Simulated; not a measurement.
# Os2Ge2Rb2S8, a composed functional: a self-consistent calculation at fixed positions

Program: an electronic-structure code (development build), plane waves with its own PAW datasets. The cell is a known structure type with other elements put in, at an estimated volume. It was generated, and needn't be a real material.

## Input

Lengths are in Å, energies in eV and positions fractional. Keys for the starting density, mixing and convergence are left out.

```yaml
crystal:
  lattice:
    - [6.289638, 0.0, 0.0]
    - [0.0, 6.423933, 0.0]
    - [-2.540879, 0.0, 7.913901]
  atoms:
    - { symbol: Os, position: [0.2698, 0.96425, 0.94753] }
    - { symbol: Os, position: [0.7302, 0.46425, 0.05247] }
    - { symbol: Ge, position: [0.72077, 0.99863, 0.82084] }
    - { symbol: Ge, position: [0.27923, 0.49863, 0.17916] }
    - { symbol: Rb, position: [0.2329, 0.9821, 0.4361] }
    - { symbol: Rb, position: [0.7671, 0.4821, 0.5639] }
    - { symbol: S, position: [0.4741, 0.2375, 0.7753] }
    - { symbol: S, position: [0.5259, 0.7375, 0.2247] }
    - { symbol: S, position: [0.4843, 0.228, 0.2084] }
    - { symbol: S, position: [0.5157, 0.728, 0.7916] }
    - { symbol: S, position: [0.9208, 0.0008, 0.6589] }
    - { symbol: S, position: [0.0792, 0.5008, 0.3411] }
    - { symbol: S, position: [0.0729, 0.5567, 0.927] }
    - { symbol: S, position: [0.9271, 0.0567, 0.073] }
kpoints:
  mp_grid: { grid: [3, 3, 3], shift: [0.5, 0.0, 0.0] }
magnetization:
  spin_polarized: false
scf:
  occupations: { method: methfessel_paxton, width: 0.033 }
  lower_state_search: "off"
hamiltonian:
  pseudopotentials: { kind: paw }
  xc: { exchange: { pbe: 0.78, rpw86: 0.22 }, correlation: pbesol }
basis:
  ecutwfc: 420
```

## Result

- Free energy: -45275.8788 eV per cell, -3233.9913 eV per atom (its zero depends on the PAW datasets)
- Energy extrapolated to zero smearing: -45275.8787 eV per cell
- Valence electrons: 126
- k-points at the start of the run: 10
- Spin: not polarised

Electrons near each atom are the smooth valence density's integral over a sphere (radii in Å: Os 1.40, Ge 1.40, Rb 1.40, S 1.32). The spheres may overlap, only waves up to 11 Å⁻¹ are summed, and the values aren't ionic charges.

| Atom | Electrons |
|---|---|
| Os 1 | 14.27 |
| Os 2 | 14.27 |
| Ge 3 | 13.88 |
| Ge 4 | 13.88 |
| Rb 5 | 7.50 |
| Rb 6 | 7.50 |
| S 7 | 5.37 |
| S 8 | 5.37 |
| S 9 | 5.38 |
| S 10 | 5.38 |
| S 11 | 5.43 |
| S 12 | 5.43 |
| S 13 | 5.34 |
| S 14 | 5.34 |

Long-wave Fourier components of the smooth valence density, as its integral over the cell times exp(-iG·r), in electrons:

| h k l | d, Å | Re | Im |
|---|---|---|---|
| 0 0 1 | 7.914 | 32.7 | 0.00 |
| 1 0 0 | 5.989 | -8.28 | 0.00 |
| 1 0 -1 | 5.684 | 12.5 | 0.00 |
| 0 1 1 | 4.988 | -2.47 | 27.8 |
| 0 1 -1 | 4.988 | 2.47 | -27.8 |
| 1 1 0 | 4.380 | 5.57 | -5.54 |
| 1 -1 0 | 4.380 | -5.57 | -5.54 |
| 1 1 -1 | 4.257 | 5.21 | 1.07 |
| 1 -1 -1 | 4.257 | -5.21 | 1.07 |
| 1 0 1 | 4.198 | -24.3 | 0.00 |
| 0 0 2 | 3.957 | -0.41 | 0.00 |
| 1 0 -2 | 3.894 | 5.01 | 0.00 |
| 1 1 1 | 3.514 | 3.09 | -2.33 |
| 1 -1 1 | 3.514 | -3.09 | -2.33 |

This state isn't known to be the ground state.
